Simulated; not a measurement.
# MgPbN6, PBE: a self-consistent calculation at fixed positions

Program: an electronic-structure code (development build), plane waves with its own PAW datasets. The cell is a known structure type with other elements put in, then strained and with its atoms displaced. It was generated, and needn't be a real material.

## Input

Lengths are in Å, energies in eV and positions fractional. Keys for the starting density, mixing and convergence are left out.

```yaml
crystal:
  lattice:
    - [2.450246, 4.322279, -0.033236]
    - [-2.564993, 4.388528, -0.046753]
    - [-2.514763, 1.443989, 4.418848]
  atoms:
    - { symbol: Mg, position: [0.005083, 0.004149, 0.004698] }
    - { symbol: Pb, position: [0.472729, 0.063274, 0.478914] }
    - { symbol: "N", position: [0.258163, 0.839308, 0.76839] }
    - { symbol: "N", position: [0.893271, 0.494423, 0.754517] }
    - { symbol: "N", position: [0.621334, 0.150978, 0.762903] }
    - { symbol: "N", position: [0.802216, 0.080912, 0.238052] }
    - { symbol: "N", position: [0.108369, 0.477694, 0.267798] }
    - { symbol: "N", position: [0.396351, 0.821268, 0.289481] }
kpoints:
  mp_grid: { grid: [5, 5, 4], shift: [0.0, 0.5, 0.5] }
magnetization:
  spin_polarized: false
scf:
  occupations: { method: gaussian, width: 0.0936 }
  lower_state_search: "off"
hamiltonian:
  pseudopotentials: { kind: paw }
  xc: pbe
basis:
  ecutwfc: 420
```

## Result

- Free energy: -16105.0271 eV per cell, -2013.1284 eV per atom (its zero depends on the PAW datasets)
- Energy extrapolated to zero smearing: -16105.0072 eV per cell
- Valence electrons: 54
- k-points at the start of the run: 50
- Spin: not polarised

Electrons near each atom are the smooth valence density's integral over a sphere (radii in Å: Mg 1.40, Pb 1.40, N 1.02). The spheres may overlap, only waves up to 11 Å⁻¹ are summed, and the values aren't ionic charges.

| Atom | Electrons |
|---|---|
| Mg 1 | 11.40 |
| Pb 2 | 13.34 |
| N 3 | 4.44 |
| N 4 | 4.36 |
| N 5 | 4.54 |
| N 6 | 4.58 |
| N 7 | 4.85 |
| N 8 | 4.45 |

Long-wave Fourier components of the smooth valence density, as its integral over the cell times exp(-iG·r), in electrons:

| h k l | d, Å | Re | Im |
|---|---|---|---|
| 0 0 1 | 4.438 | -1.84 | -1.49 |
| 1 1 0 | 4.161 | -0.07 | 1.63 |
| 0 1 1 | 4.157 | 0.50 | 0.47 |
| 1 0 0 | 4.083 | 0.04 | -1.77 |
| 0 1 0 | 3.691 | 17.5 | -2.60 |
| 1 0 -1 | 3.618 | 18.9 | 2.54 |
| 1 1 1 | 3.614 | 18.8 | -0.16 |
| 1 1 -1 | 2.668 | 12.1 | -2.21 |
| 0 1 2 | 2.636 | 10.5 | -1.82 |
| 1 0 1 | 2.625 | 11.4 | 1.20 |
| 1 2 1 | 2.541 | 6.57 | -3.95 |
| 1 -1 -1 | 2.507 | 2.94 | 4.59 |
| 2 1 0 | 2.484 | 4.18 | -0.46 |
| 0 1 -1 | 2.292 | 1.41 | 2.58 |

This state isn't known to be the ground state.
